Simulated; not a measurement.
# SeCNOH5, a composed functional: a self-consistent calculation at fixed positions

Program: an electronic-structure code (development build), plane waves with its own PAW datasets. The system is an isolated atom, molecule or cluster in a periodic box.

## Input

Lengths are in Å, energies in eV and positions fractional. Keys for the starting density, mixing and convergence are left out.

```yaml
crystal:
  lattice:
    - [13.09336, 0.0, 0.0]
    - [0.0, 11.085384, 0.0]
    - [0.0, 0.0, 10.736659]
  atoms:
    - { symbol: Se, position: [0.327656845, 0.495599748, 0.493185372] }
    - { symbol: C, position: [0.469189132, 0.528849339, 0.550501829] }
    - { symbol: "N", position: [0.532142699, 0.546568727, 0.441150793] }
    - { symbol: O, position: [0.624987166, 0.578345186, 0.484710009] }
    - { symbol: H, position: [0.352257105, 0.387007708, 0.416020408] }
    - { symbol: H, position: [0.467520603, 0.612992292, 0.599519098] }
    - { symbol: H, position: [0.4936302, 0.458399304, 0.600422343] }
    - { symbol: H, position: [0.537724562, 0.463394887, 0.399577657] }
    - { symbol: H, position: [0.672343155, 0.573770724, 0.409609119] }
kpoints:
  mp_grid: { grid: [1, 1, 1], shift: [0, 0, 0] }
magnetization:
  spin_polarized: false
scf:
  occupations: { method: fermi_dirac, width: 0.0488 }
hamiltonian:
  pseudopotentials: { kind: paw }
  xc:
    exchange: pbe
    correlation: pbe
    exx: { coeff: 0.132, omega: 0.113 }
basis:
  ecutwfc: 420
```

## Result

- Free energy: -6748.9212 eV per cell, -749.8801 eV per atom (its zero depends on the PAW datasets)
- Valence electrons: 36
- k-points at the start of the run: 1
- Spin: not polarised

Electrons near each atom are the smooth valence density's integral over a sphere (radii in Å: Se 1.40, C 1.06, N 1.02, O 0.95, H 0.66). The spheres may overlap, only waves up to 11 Å⁻¹ are summed, and the values aren't ionic charges.

| Atom | Electrons |
|---|---|
| Se 1 | 15.22 |
| C 2 | 4.67 |
| N 3 | 5.69 |
| O 4 | 6.01 |
| H 5 | 0.68 |
| H 6 | 0.90 |
| H 7 | 1.01 |
| H 8 | 0.97 |
| H 9 | 0.93 |

Long-wave Fourier components of the smooth valence density, as its integral over the cell times exp(-iG·r), in electrons:

| h k l | d, Å | Re | Im |
|---|---|---|---|
| 1 0 0 | 13.093 | -24.0 | -9.42 |
| 0 1 0 | 11.085 | -33.2 | 4.53 |
| 0 0 1 | 10.737 | -33.4 | -2.12 |
| 1 1 0 | 8.460 | 18.9 | 5.61 |
| 1 -1 0 | 8.460 | 25.1 | 13.3 |
| 1 0 1 | 8.302 | 22.5 | 10.3 |
| 1 0 -1 | 8.302 | 21.4 | 7.80 |
| 0 1 1 | 7.712 | 31.1 | -2.31 |
| 0 1 -1 | 7.712 | 30.6 | -6.12 |
| 1 1 1 | 6.645 | -17.9 | -6.03 |
| 1 1 -1 | 6.645 | -16.5 | -5.08 |
| 1 -1 1 | 6.645 | -23.5 | -14.4 |
| 1 -1 -1 | 6.645 | -22.8 | -10.9 |
| 2 0 0 | 6.547 | 1.05 | 6.16 |

This state isn't known to be the ground state.
